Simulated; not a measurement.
# Bi2O9SrTa2, r2SCAN: a self-consistent calculation at fixed positions

Program: an electronic-structure code (development build), plane waves with its own PAW datasets. The cell is disordered. It was generated, and needn't be a real material.

## Input

Lengths are in Å, energies in eV and positions fractional. Keys for the starting density, mixing and convergence are left out.

```yaml
crystal:
  lattice:
    - [6.544741, 0.236292, 0.754474]
    - [0.027236, 6.154452, -0.900257]
    - [-0.422548, -0.699254, 5.526711]
  atoms:
    - { symbol: Bi, position: [0.10568, 0.534837, 0.486897] }
    - { symbol: Bi, position: [0.506469, 0.668522, 0.677723] }
    - { symbol: O, position: [0.014405, 0.280977, 0.730898] }
    - { symbol: O, position: [0.233341, 0.69553, 0.987505] }
    - { symbol: O, position: [0.911862, 0.674109, 0.200411] }
    - { symbol: Sr, position: [0.305522, 0.029593, 0.407745] }
    - { symbol: O, position: [0.754662, 0.413819, 0.770469] }
    - { symbol: O, position: [0.84325, 0.801538, 0.685911] }
    - { symbol: O, position: [0.202572, 0.143919, 0.914181] }
    - { symbol: O, position: [0.646762, 0.772031, 0.274524] }
    - { symbol: O, position: [0.937249, 0.061673, 0.881545] }
    - { symbol: O, position: [0.619005, 0.108313, 0.726793] }
    - { symbol: Ta, position: [0.473007, 0.411611, 0.102093] }
    - { symbol: Ta, position: [0.80885, 0.145854, 0.333813] }
kpoints:
  mp_grid: { grid: [3, 3, 4], shift: [0.0, 0.0, 0.0] }
magnetization:
  spin_polarized: false
scf:
  occupations: { method: fermi_dirac, width: 0.0177 }
  lower_state_search: "off"
hamiltonian:
  pseudopotentials: { kind: paw }
  xc: r2scan
basis:
  ecutwfc: 500
```

## Result

- Free energy: -53355.1134 eV per cell, -3811.0795 eV per atom (its zero depends on the PAW datasets)
- Energy extrapolated to zero smearing: -53355.1084 eV per cell
- Valence electrons: 120
- k-points at the start of the run: 19
- Spin: not polarised

Electrons near each atom are the smooth valence density's integral over a sphere (radii in Å: Bi 1.40, O 0.95, Sr 1.40, Ta 1.40). The spheres may overlap, only waves up to 11 Å⁻¹ are summed, and the values aren't ionic charges.

| Atom | Electrons |
|---|---|
| Bi 1 | 12.78 |
| Bi 2 | 12.70 |
| O 3 | 5.38 |
| O 4 | 5.43 |
| O 5 | 5.32 |
| Sr 6 | 8.04 |
| O 7 | 5.40 |
| O 8 | 5.42 |
| O 9 | 5.39 |
| O 10 | 5.45 |
| O 11 | 5.29 |
| O 12 | 5.41 |
| Ta 13 | 10.58 |
| Ta 14 | 10.52 |

Long-wave Fourier components of the smooth valence density, as the integral over the cell of the density times exp(-iG·r), in electrons:

| h k l | d, Å | Re | Im |
|---|---|---|---|
| 1 0 0 | 6.585 | 1.33 | 5.63 |
| 0 1 0 | 5.990 | -7.86 | 0.91 |
| 0 0 1 | 5.379 | -7.90 | 8.57 |
| 0 1 -1 | 4.674 | -0.34 | -5.13 |
| 1 1 0 | 4.507 | 5.06 | -0.38 |
| 1 -1 0 | 4.359 | 2.33 | 12.4 |
| 1 0 1 | 4.253 | -6.03 | -2.69 |
| 1 0 -1 | 4.084 | -2.06 | -4.13 |
| 1 -1 1 | 3.829 | 6.36 | -7.70 |
| 1 1 -1 | 3.794 | 1.25 | -2.52 |
| 0 1 1 | 3.556 | 2.70 | -5.45 |
| 2 0 0 | 3.292 | 2.29 | -0.36 |
| 1 1 1 | 3.192 | 24.2 | 4.47 |
| 1 -1 -1 | 3.069 | 19.6 | -9.35 |

This state isn't known to be the ground state.
